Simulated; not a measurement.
# La2, PBE: a self-consistent calculation at fixed positions

Program: an electronic-structure code (development build), plane waves with its own PAW datasets. The system is an isolated atom, molecule or cluster in a periodic box.

## Input

Lengths are in Å, energies in eV and positions fractional. Keys for the starting density, mixing and convergence are left out.

```yaml
crystal:
  lattice:
    - [7.778041, 0.0, 0.0]
    - [0.0, 10.737093, 0.0]
    - [0.0, 0.0, 11.485143]
  atoms:
    - { symbol: La, position: [0.884608, 0.166795, 0.279399] }
    - { symbol: La, position: [0.780822, 0.336216, 0.01387] }
kpoints:
  mp_grid: { grid: [1, 1, 1], shift: [0.0, 0.0, 0.0] }
magnetization:
  spin_polarized: false
scf:
  occupations: { method: fermi_dirac }
  lower_state_search: "off"
hamiltonian:
  pseudopotentials: { kind: paw }
  xc: pbe
basis:
  ecutwfc: 420
```

## Result

- Free energy: -12493.5276 eV per cell, -6246.7638 eV per atom (its zero depends on the PAW datasets)
- Energy extrapolated to zero smearing: -12493.1881 eV per cell
- Valence electrons: 22
- k-points at the start of the run: 1
- Spin: not polarised

Electrons near each atom are the smooth valence density's integral over a sphere (radii in Å: La 1.40). The spheres may overlap, only waves up to 11 Å⁻¹ are summed, and the values aren't ionic charges.

| Atom | Electrons |
|---|---|
| La 1 | 8.16 |
| La 2 | 8.16 |

Long-wave Fourier components of the smooth valence density, as its integral over the cell times exp(-iG·r), in electrons:

| h k l | d, Å | Re | Im |
|---|---|---|---|
| 0 0 1 | 11.485 | 8.25 | -10.9 |
| 0 1 0 | 10.737 | -0.16 | -17.1 |
| 0 1 1 | 7.843 | -14.0 | -10.4 |
| 0 1 -1 | 7.843 | 3.24 | -2.51 |
| 1 0 0 | 7.778 | 8.46 | 14.8 |
| 1 0 1 | 6.440 | 6.81 | 0.89 |
| 1 0 -1 | 6.440 | -5.73 | 13.5 |
| 1 1 0 | 6.299 | 14.0 | -8.18 |
| 1 -1 0 | 6.299 | -9.48 | 5.31 |
| 0 0 2 | 5.743 | 0.31 | 1.10 |
| 1 1 1 | 5.523 | 1.50 | -12.4 |
| 1 1 -1 | 5.523 | 7.34 | 3.03 |
| 1 -1 1 | 5.523 | 0.18 | -1.32 |
| 1 -1 -1 | 5.523 | -14.1 | -6.16 |

This state isn't known to be the ground state.
